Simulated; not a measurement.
# P2O7Cu2, r2SCAN: a self-consistent calculation at fixed positions

Program: an electronic-structure code (development build), plane waves with its own PAW datasets. The cell is strained, with displaced atoms. It was generated, and needn't be a real material.

## Input

Lengths are in Å, energies in eV and positions fractional. Keys for the starting density, mixing and convergence are left out.

```yaml
crystal:
  lattice:
    - [3.406489, 4.107255, -0.019608]
    - [3.442655, -4.13767, -0.033469]
    - [1.516934, -0.013981, -4.314239]
  atoms:
    - { symbol: P, position: [0.186797, 0.202041, 0.105719] }
    - { symbol: P, position: [0.801096, 0.799303, 0.900554] }
    - { symbol: O, position: [0.009136, 0.996335, 0.98866] }
    - { symbol: O, position: [0.357353, 0.051917, 0.274228] }
    - { symbol: O, position: [0.964458, 0.647343, 0.727657] }
    - { symbol: O, position: [0.655645, 0.962192, 0.735937] }
    - { symbol: O, position: [0.047796, 0.347679, 0.270049] }
    - { symbol: O, position: [0.375706, 0.363566, 0.795131] }
    - { symbol: O, position: [0.613763, 0.630194, 0.202798] }
    - { symbol: Cu, position: [0.316269, 0.690139, 0.494307] }
    - { symbol: Cu, position: [0.691767, 0.323186, 0.49305] }
kpoints:
  mp_grid: { grid: [4, 4, 4], shift: [0.0, 0.0, 0.0] }
magnetization:
  spin_polarized: false
scf:
  occupations: { method: tetrahedron }
  lower_state_search: "off"
hamiltonian:
  pseudopotentials: { kind: paw }
  xc: r2scan
basis:
  ecutwfc: 500
```

## Result

- Free energy: -18760.8987 eV per cell, -1705.5362 eV per atom (its zero depends on the PAW datasets)
- Valence electrons: 90
- k-points at the start of the run: 36
- Spin: not polarised

Electrons near each atom are the smooth valence density's integral over a sphere (radii in Å: P 1.39, O 0.95, Cu 1.40). The spheres may overlap, only waves up to 11 Å⁻¹ are summed, and the values aren't ionic charges.

| Atom | Electrons |
|---|---|
| P 1 | 10.38 |
| P 2 | 10.26 |
| O 3 | 6.12 |
| O 4 | 5.91 |
| O 5 | 5.94 |
| O 6 | 5.99 |
| O 7 | 6.08 |
| O 8 | 5.95 |
| O 9 | 5.98 |
| Cu 10 | 18.76 |
| Cu 11 | 18.67 |

Long-wave Fourier components of the smooth valence density, as its integral over the cell times exp(-iG·r), in electrons:

| h k l | d, Å | Re | Im |
|---|---|---|---|
| 0 1 0 | 5.095 | -9.59 | -0.05 |
| 1 0 0 | 5.059 | -9.21 | -0.33 |
| 0 0 1 | 4.302 | -22.7 | -0.91 |
| 1 -1 0 | 4.122 | -9.05 | -0.26 |
| 0 1 1 | 3.837 | 10.1 | 0.78 |
| 1 0 1 | 3.812 | 9.00 | 1.04 |
| 1 1 0 | 3.222 | 16.6 | -1.45 |
| 1 1 1 | 3.140 | -46.4 | 1.06 |
| 1 -1 -1 | 2.981 | 29.2 | -0.17 |
| 1 -1 1 | 2.972 | 30.6 | 1.06 |
| 0 1 -1 | 2.921 | 19.6 | -1.21 |
| 1 0 -1 | 2.919 | 18.7 | -1.45 |
| 0 2 0 | 2.547 | -12.1 | 1.06 |
| 1 -2 0 | 2.534 | 19.9 | 1.41 |

This state isn't known to be the ground state.
